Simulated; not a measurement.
# Al4O6, BLYP: a self-consistent calculation at fixed positions

Program: an electronic-structure code (development build), plane waves with its own PAW datasets. The cell matches entry 1010951 of the Crystallography Open Database, at 1.022 times its volume per atom.

## Input

Lengths are in Å, energies in eV and positions fractional. Keys for the starting density, mixing and convergence are left out.

```yaml
crystal:
  lattice:
    - [5.16823119, 0.0, 0.0]
    - [2.94439067, 4.24749015, 0.0]
    - [2.94439067, 1.54158363, 3.95786771]
  atoms:
    - { symbol: Al, position: [0.35, 0.35, 0.35] }
    - { symbol: Al, position: [0.15, 0.15, 0.15] }
    - { symbol: Al, position: [0.65, 0.65, 0.65] }
    - { symbol: Al, position: [0.85, 0.85, 0.85] }
    - { symbol: O, position: [0.95, 0.55, 0.25] }
    - { symbol: O, position: [0.25, 0.95, 0.55] }
    - { symbol: O, position: [0.55, 0.25, 0.95] }
    - { symbol: O, position: [0.05, 0.45, 0.75] }
    - { symbol: O, position: [0.75, 0.05, 0.45] }
    - { symbol: O, position: [0.45, 0.75, 0.05] }
kpoints:
  mp_grid: { grid: [5, 5, 5], shift: [0.0, 0.0, 0.0] }
magnetization:
  spin_polarized: false
scf:
  occupations: { method: fermi_dirac }
  lower_state_search: "off"
hamiltonian:
  pseudopotentials: { kind: paw }
  xc: blyp
basis:
  ecutwfc: 420
```

## Result

- Free energy: -5594.8844 eV per cell, -559.4884 eV per atom (its zero depends on the PAW datasets)
- Energy extrapolated to zero smearing: -5594.8844 eV per cell
- Valence electrons: 48
- k-points at the start of the run: 19
- Spin: not polarised

Electrons near each atom are the smooth valence density's integral over a sphere (radii in Å: Al 1.40, O 0.95). The spheres may overlap, only waves up to 11 Å⁻¹ are summed, and the values aren't ionic charges.

| Atom | Electrons |
|---|---|
| Al 1 | 3.76 |
| Al 2 | 3.76 |
| Al 3 | 3.76 |
| Al 4 | 3.76 |
| O 5 | 5.92 |
| O 6 | 5.92 |
| O 7 | 5.92 |
| O 8 | 5.92 |
| O 9 | 5.92 |
| O 10 | 5.92 |

Long-wave Fourier components of the smooth valence density, as its integral over the cell times exp(-iG·r), in electrons:

| h k l | d, Å | Re | Im |
|---|---|---|---|
| 0 1 1 | 3.506 | -4.74 | 0.00 |
| 1 0 1 | 3.506 | -4.74 | 0.00 |
| 1 1 0 | 3.506 | -4.74 | 0.00 |
| 1 2 1 | 2.571 | 2.57 | 0.00 |
| 1 1 2 | 2.571 | 2.57 | 0.00 |
| 2 1 1 | 2.571 | 2.57 | 0.00 |
| 0 1 -1 | 2.397 | -10.5 | 0.00 |
| 1 0 -1 | 2.397 | -10.5 | 0.00 |
| 1 -1 0 | 2.397 | -10.5 | 0.00 |
| 2 2 2 | 2.182 | -20.8 | 0.00 |
| 0 1 2 | 2.101 | 16.5 | 0.00 |
| 1 0 2 | 2.101 | -16.5 | 0.00 |
| 0 2 1 | 2.101 | -16.5 | 0.00 |
| 1 2 0 | 2.101 | 16.5 | 0.00 |

This state isn't known to be the ground state.
